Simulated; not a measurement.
# ZrCs2Cl6, PBE: a self-consistent calculation at fixed positions

Program: an electronic-structure code (development build), plane waves with its own PAW datasets. The cell is strained, with displaced atoms. It was generated, and needn't be a real material.

## Input

Lengths are in Å, energies in eV and positions fractional. Keys for the starting density, mixing and convergence are left out.

```yaml
crystal:
  lattice:
    - [0.156297, 5.366458, 5.303971]
    - [5.231692, 0.209251, 5.251017]
    - [5.394438, 5.47625, 0.046504]
  atoms:
    - { symbol: Zr, position: [0.943871, 0.007137, 0.03014] }
    - { symbol: Cs, position: [0.282208, 0.235756, 0.225324] }
    - { symbol: Cs, position: [0.812928, 0.757149, 0.71762] }
    - { symbol: Cl, position: [0.808055, 0.217105, 0.208226] }
    - { symbol: Cl, position: [0.263541, 0.753461, 0.230493] }
    - { symbol: Cl, position: [0.264376, 0.806039, 0.708003] }
    - { symbol: Cl, position: [0.776741, 0.242513, 0.747037] }
    - { symbol: Cl, position: [0.277686, 0.254011, 0.735619] }
    - { symbol: Cl, position: [0.730074, 0.819333, 0.222703] }
kpoints:
  mp_grid: { grid: [3, 3, 3], shift: [0.5, 0.5, 0.5] }
magnetization:
  spin_polarized: false
scf:
  occupations: { method: fermi_dirac }
  lower_state_search: "off"
hamiltonian:
  pseudopotentials: { kind: paw }
  xc: pbe
basis:
  ecutwfc: 420
```

## Result

- Free energy: -22017.4772 eV per cell, -2446.3864 eV per atom (its zero depends on the PAW datasets)
- Energy extrapolated to zero smearing: -22017.4772 eV per cell
- Valence electrons: 72
- k-points at the start of the run: 14
- Spin: not polarised

Electrons near each atom are the smooth valence density's integral over a sphere (radii in Å: Zr 1.40, Cs 1.40, Cl 1.28). The spheres may overlap, only waves up to 11 Å⁻¹ are summed, and the values aren't ionic charges.

| Atom | Electrons |
|---|---|
| Zr 1 | 10.46 |
| Cs 2 | 6.69 |
| Cs 3 | 6.68 |
| Cl 4 | 6.44 |
| Cl 5 | 6.18 |
| Cl 6 | 6.19 |
| Cl 7 | 6.24 |
| Cl 8 | 6.17 |
| Cl 9 | 6.43 |

Long-wave Fourier components of the smooth valence density, as the integral over the cell of the density times exp(-iG·r), in electrons:

| h k l | d, Å | Re | Im |
|---|---|---|---|
| 1 1 1 | 6.239 | 10.4 | 1.04 |
| 0 0 1 | 6.168 | 10.2 | -1.33 |
| 1 0 0 | 5.999 | 10.3 | 1.97 |
| 0 1 0 | 5.919 | 16.4 | -1.20 |
| 1 0 1 | 5.309 | 7.97 | 5.16 |
| 1 1 0 | 5.253 | 8.22 | 4.27 |
| 0 1 1 | 5.228 | 8.82 | -6.71 |
| 1 1 2 | 3.843 | 7.20 | -2.11 |
| 2 1 1 | 3.770 | 5.06 | 0.67 |
| 1 0 -1 | 3.709 | 5.70 | 3.79 |
| 1 2 1 | 3.702 | 8.09 | 3.58 |
| 0 1 -1 | 3.699 | 6.47 | 0.47 |
| 1 -1 0 | 3.617 | 5.76 | 4.33 |
| 2 1 2 | 3.265 | 4.98 | 1.66 |

This state isn't known to be the ground state.
